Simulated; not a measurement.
# NaRb3Pb2F8, PBE: a self-consistent calculation at fixed positions

Program: an electronic-structure code (development build), plane waves with its own PAW datasets. The cell is a known structure type with other elements put in, at an estimated volume. It was generated, and needn't be a real material.

## Input

Lengths are in Å, energies in eV and positions fractional. Keys for the starting density, mixing and convergence are left out.

```yaml
crystal:
  lattice:
    - [6.118326, 0.0, 0.0]
    - [-3.059163, 5.298628, 0.0]
    - [0.0, 0.0, 7.963837]
  atoms:
    - { symbol: Na, position: [0.0, 0.0, 0.0] }
    - { symbol: Rb, position: [0.0, 0.0, 0.5] }
    - { symbol: Rb, position: [0.3333, 0.6667, 0.145] }
    - { symbol: Rb, position: [0.6667, 0.3333, 0.855] }
    - { symbol: Pb, position: [0.3333, 0.6667, 0.743] }
    - { symbol: Pb, position: [0.6667, 0.3333, 0.257] }
    - { symbol: F, position: [0.3333, 0.6667, 0.542] }
    - { symbol: F, position: [0.6667, 0.3333, 0.458] }
    - { symbol: F, position: [0.188, 0.812, 0.827] }
    - { symbol: F, position: [0.188, 0.376, 0.827] }
    - { symbol: F, position: [0.624, 0.812, 0.827] }
    - { symbol: F, position: [0.812, 0.188, 0.173] }
    - { symbol: F, position: [0.376, 0.188, 0.173] }
    - { symbol: F, position: [0.812, 0.624, 0.173] }
kpoints:
  mp_grid: { grid: [4, 4, 3], shift: [0.0, 0.0, 0.0] }
magnetization:
  spin_polarized: false
scf:
  occupations: { method: fermi_dirac, width: 0.0421 }
  lower_state_search: "off"
hamiltonian:
  pseudopotentials: { kind: paw }
  xc: pbe
basis:
  ecutwfc: 420
```

## Result

- Free energy: -41542.0003 eV per cell, -2967.2857 eV per atom (its zero depends on the PAW datasets)
- Energy extrapolated to zero smearing: -41542.0003 eV per cell
- Valence electrons: 120
- k-points at the start of the run: 17
- Spin: not polarised

Electrons near each atom are the smooth valence density's integral over a sphere (radii in Å: Na 1.40, Rb 1.40, Pb 1.40, F 0.96). The spheres may overlap, only waves up to 11 Å⁻¹ are summed, and the values aren't ionic charges.

| Atom | Electrons |
|---|---|
| Na 1 | 8.29 |
| Rb 2 | 7.45 |
| Rb 3 | 7.50 |
| Rb 4 | 7.50 |
| Pb 5 | 16.17 |
| Pb 6 | 16.17 |
| F 7 | 7.09 |
| F 8 | 7.09 |
| F 9 | 7.00 |
| F 10 | 7.00 |
| F 11 | 7.00 |
| F 12 | 7.00 |
| F 13 | 7.00 |
| F 14 | 7.00 |

Long-wave Fourier components of the smooth valence density, as its integral over the cell times exp(-iG·r), in electrons:

| h k l | d, Å | Re | Im |
|---|---|---|---|
| 0 0 1 | 7.964 | 14.8 | 0.00 |
| 1 0 0 | 5.299 | -9.11 | 0.00 |
| 0 1 0 | 5.299 | -9.11 | 0.00 |
| 1 -1 0 | 5.299 | -9.14 | 0.00 |
| 1 0 1 | 4.411 | 29.6 | 0.00 |
| 1 0 -1 | 4.411 | -20.1 | 0.00 |
| 0 1 1 | 4.411 | -20.1 | 0.00 |
| 0 1 -1 | 4.411 | 29.6 | 0.00 |
| 1 -1 1 | 4.411 | -20.1 | 0.00 |
| 1 -1 -1 | 4.411 | 29.6 | 0.00 |
| 0 0 2 | 3.982 | -18.8 | 0.00 |
| 0 1 2 | 3.183 | 17.9 | 0.00 |
| 0 1 -2 | 3.183 | 12.1 | 0.00 |
| 1 0 2 | 3.183 | 12.1 | 0.00 |

This state isn't known to be the ground state.
